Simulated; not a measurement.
# Na4F8Co2Ge2, a composed functional: a self-consistent calculation at fixed positions

Program: an electronic-structure code (development build), plane waves with its own PAW datasets. The cell is a known structure type with other elements put in, at an estimated volume. It was generated, and needn't be a real material.

## Input

Lengths are in Å, energies in eV and positions fractional. Keys for the starting density, mixing and convergence are left out.

```yaml
crystal:
  lattice:
    - [5.589186, 0.0, 0.0]
    - [-0.001071, 7.530024, 0.0]
    - [0.0, 0.0, 5.880978]
  atoms:
    - { symbol: Na, position: [0.4842, 0.2504, 0.3212] }
    - { symbol: Na, position: [0.9842, 0.7504, 0.6788] }
    - { symbol: F, position: [0.9246, 0.2229, 0.3818] }
    - { symbol: F, position: [0.4246, 0.7229, 0.6182] }
    - { symbol: F, position: [0.4215, 0.5471, 0.1547] }
    - { symbol: F, position: [0.9215, 0.0471, 0.8453] }
    - { symbol: F, position: [0.3664, 0.9518, 0.2047] }
    - { symbol: F, position: [0.8664, 0.4518, 0.7953] }
    - { symbol: Na, position: [0.9967, 0.4862, 0.1804] }
    - { symbol: Na, position: [0.4967, 0.9862, 0.8196] }
    - { symbol: Co, position: [0.0, 0.0, 0.1855] }
    - { symbol: Co, position: [0.5, 0.5, 0.8145] }
    - { symbol: F, position: [0.8346, 0.7733, 0.2925] }
    - { symbol: F, position: [0.3346, 0.2733, 0.7075] }
    - { symbol: Ge, position: [0.0061, 0.2451, 0.6845] }
    - { symbol: Ge, position: [0.5061, 0.7451, 0.3155] }
kpoints:
  mp_grid: { grid: [3, 3, 3], shift: [0.5, 0.5, 0.5] }
magnetization:
  spin_polarized: false
scf:
  occupations: { method: methfessel_paxton, width: 0.078 }
  lower_state_search: "off"
hamiltonian:
  pseudopotentials: { kind: paw }
  xc: { exchange: pbe, correlation: lyp }
basis:
  ecutwfc: 420
```

## Result

- Free energy: -31263.9835 eV per cell, -1953.9990 eV per atom (its zero depends on the PAW datasets)
- Energy extrapolated to zero smearing: -31263.9795 eV per cell
- Valence electrons: 154
- k-points at the start of the run: 10
- Spin: not polarised

Electrons near each atom are the smooth valence density's integral over a sphere (radii in Å: Na 1.40, F 0.96, Co 1.39, Ge 1.40). The spheres may overlap, only waves up to 11 Å⁻¹ are summed, and the values aren't ionic charges.

| Atom | Electrons |
|---|---|
| Na 1 | 8.26 |
| Na 2 | 8.26 |
| F 3 | 6.75 |
| F 4 | 6.75 |
| F 5 | 6.75 |
| F 6 | 6.75 |
| F 7 | 6.74 |
| F 8 | 6.74 |
| Na 9 | 8.27 |
| Na 10 | 8.27 |
| Co 11 | 16.49 |
| Co 12 | 16.49 |
| F 13 | 6.75 |
| F 14 | 6.75 |
| Ge 15 | 14.02 |
| Ge 16 | 14.02 |

Long-wave Fourier components of the smooth valence density, as its integral over the cell times exp(-iG·r), in electrons:

| h k l | d, Å | Re | Im |
|---|---|---|---|
| 0 0 1 | 5.881 | 0.37 | 0.00 |
| 0 1 1 | 4.635 | 16.4 | -17.7 |
| 0 1 -1 | 4.635 | -16.4 | 17.7 |
| 1 -1 0 | 4.488 | 23.4 | 18.4 |
| 1 1 0 | 4.488 | 17.7 | -20.5 |
| 1 0 1 | 4.051 | 0.16 | -2.83 |
| 1 0 -1 | 4.051 | -0.16 | 2.83 |
| 0 2 0 | 3.765 | 3.40 | 0.82 |
| 1 -1 1 | 3.568 | 5.07 | -5.88 |
| 1 -1 -1 | 3.568 | 5.07 | -5.88 |
| 1 1 1 | 3.568 | 7.67 | 4.94 |
| 1 1 -1 | 3.568 | 7.67 | 4.94 |
| 0 2 1 | 3.171 | 48.1 | 1.58 |
| 0 2 -1 | 3.171 | 48.1 | 1.58 |

This state isn't known to be the ground state.
